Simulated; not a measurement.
# Ni2Co4O8, a composed functional +U: a self-consistent calculation at fixed positions

Program: an electronic-structure code (development build), plane waves with its own PAW datasets. The cell is a known structure type with other elements put in, then strained and with its atoms displaced. It was generated, and needn't be a real material.

## Input

Lengths are in Å, energies in eV and positions fractional. Keys for the starting density, mixing and convergence are left out.

```yaml
crystal:
  lattice:
    - [0.086397, 3.825847, 3.817219]
    - [3.92082, -0.104194, 4.00781]
    - [3.853683, 3.9493, -0.037056]
  atoms:
    - { symbol: Ni, position: [0.103005, 0.138085, 0.136854], spin: 2.0 }
    - { symbol: Ni, position: [0.882414, 0.881484, 0.865841], spin: 2.0 }
    - { symbol: Co, position: [0.512724, 0.49106, 0.471078], spin: 3.0 }
    - { symbol: Co, position: [0.00819, 0.515531, 0.447833], spin: 3.0 }
    - { symbol: Co, position: [0.512753, 0.511896, 0.99382], spin: 3.0 }
    - { symbol: Co, position: [0.472089, 0.99397, 0.513812], spin: 3.0 }
    - { symbol: O, position: [0.260797, 0.254537, 0.278493] }
    - { symbol: O, position: [0.327051, 0.727462, 0.72132] }
    - { symbol: O, position: [0.256206, 0.254836, 0.704883] }
    - { symbol: O, position: [0.739056, 0.289303, 0.743411] }
    - { symbol: O, position: [0.68407, 0.275983, 0.274074] }
    - { symbol: O, position: [0.742217, 0.708151, 0.766181] }
    - { symbol: O, position: [0.283908, 0.697183, 0.260856] }
    - { symbol: O, position: [0.699271, 0.766589, 0.301521] }
kpoints:
  mp_grid: { grid: [4, 4, 4], shift: [0.0, 0.0, 0.0] }
magnetization:
  spin_polarized: true
scf:
  occupations: { method: methfessel_paxton, width: 0.2361 }
hamiltonian:
  pseudopotentials: { kind: paw }
  xc:
    exchange: { pbe: { weight: 1.0, kappa: 0.68, mu: 0.247 } }
    correlation: lyp
  hubbard:
    projectors: all-electron-ortho-atomic
    sites:
      - { species: Co, l: d, u: 7.11, j: 0.64 }
      - { species: Ni, l: d, u: 4.06, j: 0.74 }
basis:
  ecutwfc: 420
```

## Result

- Free energy: -36766.4869 eV per cell, -2626.1776 eV per atom (its zero depends on the PAW datasets)
- Energy extrapolated to zero smearing: -36766.4869 eV per cell
- Valence electrons: 152
- k-points at the start of the run: 36
- Spin: collinear
- Total spin moment of the cell: about 4.0 μB

Electrons near each atom are the smooth valence density's integral over a sphere (radii in Å: Ni 1.38, Co 1.39, O 0.95). The spheres may overlap, only waves up to 11 Å⁻¹ are summed, and the values aren't ionic charges. The spin moments are the program's own, from other spheres that don't overlap.

| Atom | Electrons | Spin moment, μB |
|---|---|---|
| Ni 1 | 18.04 | 1.51 |
| Ni 2 | 18.02 | 1.55 |
| Co 3 | 19.25 | 0.03 |
| Co 4 | 18.61 | 0.00 |
| Co 5 | 19.34 | 0.02 |
| Co 6 | 19.43 | 0.07 |
| O 7 | 5.97 | 0.05 |
| O 8 | 5.96 | 0.06 |
| O 9 | 5.85 | 0.03 |
| O 10 | 5.82 | 0.06 |
| O 11 | 6.07 | 0.06 |
| O 12 | 5.90 | 0.05 |
| O 13 | 5.98 | 0.02 |
| O 14 | 5.95 | 0.08 |

Long-wave Fourier components of the smooth valence density, as its integral over the cell times exp(-iG·r), in electrons:

| h k l | d, Å | Re | Im |
|---|---|---|---|
| 0 1 0 | 4.645 | -13.4 | 0.57 |
| 0 0 1 | 4.539 | -13.4 | -5.46 |
| 1 1 1 | 4.487 | 13.6 | 0.91 |
| 1 0 0 | 4.354 | -13.3 | 0.17 |
| 1 0 1 | 3.935 | 1.07 | 2.84 |
| 1 1 0 | 3.924 | 2.25 | -5.93 |
| 0 1 1 | 3.842 | -3.49 | 7.41 |
| 0 1 -1 | 2.863 | 25.7 | -6.12 |
| 1 2 1 | 2.801 | -27.1 | 9.28 |
| 1 1 2 | 2.758 | -26.2 | -2.85 |
| 1 -1 0 | 2.740 | 27.1 | 0.57 |
| 2 1 1 | 2.701 | -26.3 | -0.74 |
| 1 0 -1 | 2.692 | 27.6 | 6.91 |
| 1 2 0 | 2.426 | -36.8 | -1.58 |

A later search on this cell and these settings reached a state 1.4 meV per atom lower, so the state above isn't the ground state.
